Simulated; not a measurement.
# V2Cl6, PBE with spin-orbit coupling: a self-consistent calculation at fixed positions

Program: an electronic-structure code (development build), plane waves with its own PAW datasets. The cell is strained, with displaced atoms. It was generated, and needn't be a real material.

## Input

Lengths are in Å, energies in eV and positions fractional. Keys for the starting density, mixing and convergence are left out.

```yaml
crystal:
  lattice:
    - [2.871658, 5.161307, -0.036758]
    - [-2.898508, 5.176809, -0.011341]
    - [-2.913994, 1.704068, 5.709041]
  atoms:
    - { symbol: V, position: [0.342609, 0.314029, 0.993379], spin: 2, spin_axis: [-0.4626, 0.85235, -0.24394] }
    - { symbol: V, position: [0.661799, 0.676412, 0.011184], spin: 2, spin_axis: [-0.46007, -0.8063, -0.37177] }
    - { symbol: Cl, position: [0.075034, 0.17572, 0.227053] }
    - { symbol: Cl, position: [0.733861, 0.853056, 0.221821] }
    - { symbol: Cl, position: [0.433615, 0.492637, 0.25176] }
    - { symbol: Cl, position: [0.910335, 0.839316, 0.752318] }
    - { symbol: Cl, position: [0.24486, 0.170318, 0.756116] }
    - { symbol: Cl, position: [0.591031, 0.497883, 0.763235] }
kpoints:
  mp_grid: { grid: [4, 4, 3], shift: [0.5, 0.0, 0.5] }
magnetization:
  noncollinear: true
  spin_orbit: true
scf:
  occupations: { method: fermi_dirac, width: 0.1013 }
hamiltonian:
  pseudopotentials: { kind: paw_fr }
  xc: pbe
basis:
  ecutwfc: 420
```

## Result

- Free energy: -12311.5845 eV per cell, -1538.9481 eV per atom (its zero depends on the PAW datasets)
- Energy extrapolated to zero smearing: -12311.4978 eV per cell
- Valence electrons: 68
- k-points at the start of the run: 48
- Spin: spinor wavefunctions
- Total spin moment of the cell: about (-3.3, 0.3, -2.2) μB

Electrons near each atom are the smooth valence density's integral over a sphere (radii in Å: V 1.40, Cl 1.28). The spheres may overlap, only waves up to 11 Å⁻¹ are summed, and the values aren't ionic charges. The spin moments are the program's own, under a smooth weight round each atom that overlaps its neighbours', so an atom can show some of a neighbour's spin and they needn't add up to the total.

| Atom | Electrons | Spin moment (x, y, z), μB |
|---|---|---|
| V 1 | 12.23 | -1.39, 0.14, -0.93 |
| V 2 | 12.27 | -1.36, 0.14, -0.91 |
| Cl 3 | 6.25 | -0.03, 0.00, -0.02 |
| Cl 4 | 6.35 | -0.06, 0.01, -0.04 |
| Cl 5 | 6.23 | -0.02, 0.00, -0.01 |
| Cl 6 | 6.22 | -0.02, 0.00, -0.01 |
| Cl 7 | 6.27 | -0.04, 0.00, -0.03 |
| Cl 8 | 6.23 | -0.02, 0.00, -0.01 |

Long-wave Fourier components of the smooth valence density, as the integral over the cell of the density times exp(-iG·r), in electrons:

| h k l | d, Å | Re | Im |
|---|---|---|---|
| 0 0 1 | 5.704 | 24.8 | -0.14 |
| 1 1 0 | 4.961 | -11.3 | -0.58 |
| 0 1 1 | 4.847 | -7.66 | -0.29 |
| 1 0 0 | 4.807 | -11.8 | 1.28 |
| 1 1 1 | 4.406 | -12.5 | -0.93 |
| 1 0 -1 | 4.357 | -11.6 | -0.23 |
| 0 1 0 | 4.343 | -8.11 | -1.19 |
| 1 1 -1 | 3.311 | -9.08 | -0.43 |
| 0 1 2 | 3.269 | -5.16 | -1.07 |
| 1 0 1 | 3.239 | -8.05 | 1.43 |
| 1 2 1 | 2.965 | 4.93 | 0.76 |
| 2 1 0 | 2.951 | 6.05 | 0.15 |
| 1 -1 -1 | 2.885 | 6.87 | -0.65 |
| 0 0 2 | 2.852 | -3.10 | -1.57 |

This state isn't known to be the ground state.
